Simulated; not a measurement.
# HCo, PBE: a self-consistent calculation at fixed positions

Program: an electronic-structure code (development build), plane waves with its own PAW datasets. The system is an isolated atom, molecule or cluster in a periodic box.

## Input

Lengths are in Å, energies in eV and positions fractional. Keys for the starting density, mixing and convergence are left out.

```yaml
crystal:
  lattice:
    - [7.865548, 0.0, 0.0]
    - [0.0, 9.775483, 0.0]
    - [0.0, 0.0, 6.739609]
  atoms:
    - { symbol: H, position: [0.111443, 0.057797, 0.763681] }
    - { symbol: Co, position: [0.938328, 0.983375, 0.806823] }
kpoints:
  mp_grid: { grid: [1, 1, 1], shift: [0.0, 0.0, 0.0] }
magnetization:
  spin_polarized: false
scf:
  occupations: { method: fermi_dirac }
  lower_state_search: "off"
hamiltonian:
  pseudopotentials: { kind: paw }
  xc: pbe
basis:
  ecutwfc: 420
```

## Result

- Free energy: -5136.5146 eV per cell, -2568.2573 eV per atom (its zero depends on the PAW datasets)
- Energy extrapolated to zero smearing: -5136.2719 eV per cell
- Valence electrons: 18
- k-points at the start of the run: 1
- Spin: not polarised

Electrons near each atom are the smooth valence density's integral over a sphere (radii in Å: H 0.66, Co 1.39). The spheres may overlap, only waves up to 11 Å⁻¹ are summed, and the values aren't ionic charges.

| Atom | Electrons |
|---|---|
| H 1 | 0.62 |
| Co 2 | 16.01 |

Long-wave Fourier components of the smooth valence density, as its integral over the cell times exp(-iG·r), in electrons:

| h k l | d, Å | Re | Im |
|---|---|---|---|
| 0 1 0 | 9.775 | 17.2 | 1.26 |
| 1 0 0 | 7.865 | 15.7 | 5.25 |
| 0 0 1 | 6.740 | 5.54 | 15.7 |
| 1 1 0 | 6.128 | 14.3 | 6.32 |
| 1 -1 0 | 6.128 | 15.8 | 3.93 |
| 0 1 1 | 5.549 | 4.24 | 15.6 |
| 0 1 -1 | 5.549 | 6.45 | -14.6 |
| 1 0 1 | 5.118 | 0.29 | 15.6 |
| 1 0 -1 | 5.118 | 9.53 | -11.9 |
| 0 2 0 | 4.888 | 15.3 | 2.38 |
| 1 1 1 | 4.534 | -1.03 | 14.9 |
| 1 1 -1 | 4.534 | 10.1 | -10.3 |
| 1 -1 1 | 4.534 | 1.48 | 15.3 |
| 1 -1 -1 | 4.534 | 8.42 | -12.6 |

This state isn't known to be the ground state.
